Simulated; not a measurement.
# Ca4OSb2, a composed functional: a self-consistent calculation at fixed positions

Program: an electronic-structure code (development build), plane waves with its own PAW datasets. The cell is strained, with displaced atoms. It was generated, and needn't be a real material.

## Input

Lengths are in Å, energies in eV and positions fractional. Keys for the starting density, mixing and convergence are left out.

```yaml
crystal:
  lattice:
    - [-0.038369, 4.844115, 0.025234]
    - [4.795112, -0.038369, 0.009066]
    - [2.362532, 2.358788, -8.33957]
  atoms:
    - { symbol: Ca, position: [0.472578, 0.037425, 0.998917] }
    - { symbol: Ca, position: [0.005129, 0.505871, 0.998388] }
    - { symbol: Ca, position: [0.324218, 0.346258, 0.343547] }
    - { symbol: Ca, position: [0.702958, 0.685569, 0.678635] }
    - { symbol: O, position: [0.4827, 0.569934, 0.979375] }
    - { symbol: Sb, position: [0.165115, 0.113846, 0.727914] }
    - { symbol: Sb, position: [0.815001, 0.854497, 0.2845] }
kpoints:
  mp_grid: { grid: [3, 3, 1], shift: [0, 0, 0] }
magnetization:
  spin_polarized: false
scf:
  occupations: { method: gaussian, width: 0.0125 }
hamiltonian:
  pseudopotentials: { kind: paw }
  xc: { preset: r2scan0, exx: 0.177 }
basis:
  ecutwfc: 500
```

## Result

The hybrid ran on the mesh above. Its free energy and density were then corrected to a 4×4×2 mesh, by adding the change that an r2SCAN run showed between the two meshes.

- Free energy: -20862.4769 eV per cell, -2980.3538 eV per atom (its zero depends on the PAW datasets)
- Valence electrons: 76
- k-points at the start of the run: 5
- Spin: not polarised

Electrons near each atom are the smooth valence density's integral over a sphere (radii in Å: Ca 1.40, O 0.95, Sb 1.40). The spheres may overlap, only waves up to 11 Å⁻¹ are summed, and the values aren't ionic charges.

| Atom | Electrons |
|---|---|
| Ca 1 | 8.47 |
| Ca 2 | 8.46 |
| Ca 3 | 8.27 |
| Ca 4 | 8.31 |
| O 5 | 5.66 |
| Sb 6 | 13.25 |
| Sb 7 | 13.21 |

Long-wave Fourier components of the smooth valence density, as its integral over the cell times exp(-iG·r), in electrons:

| h k l | d, Å | Re | Im |
|---|---|---|---|
| 0 0 1 | 8.356 | 10.0 | 1.76 |
| 1 0 0 | 4.665 | -0.02 | -0.96 |
| 1 0 1 | 4.639 | 4.76 | -0.94 |
| 0 1 0 | 4.614 | 4.04 | 3.28 |
| 0 1 1 | 4.604 | 1.17 | 2.38 |
| 0 0 2 | 4.178 | -8.95 | 4.25 |
| 1 0 -1 | 3.674 | -12.2 | -3.48 |
| 0 1 -1 | 3.641 | -8.92 | -1.22 |
| 1 0 2 | 3.636 | -7.59 | -5.73 |
| 0 1 2 | 3.627 | -11.4 | -3.81 |
| 1 -1 0 | 3.435 | 23.6 | -0.40 |
| 1 1 1 | 3.381 | 23.4 | -0.94 |
| 1 -1 -1 | 3.182 | -22.1 | -0.95 |
| 1 -1 1 | 3.172 | -9.92 | 0.70 |

This state isn't known to be the ground state.
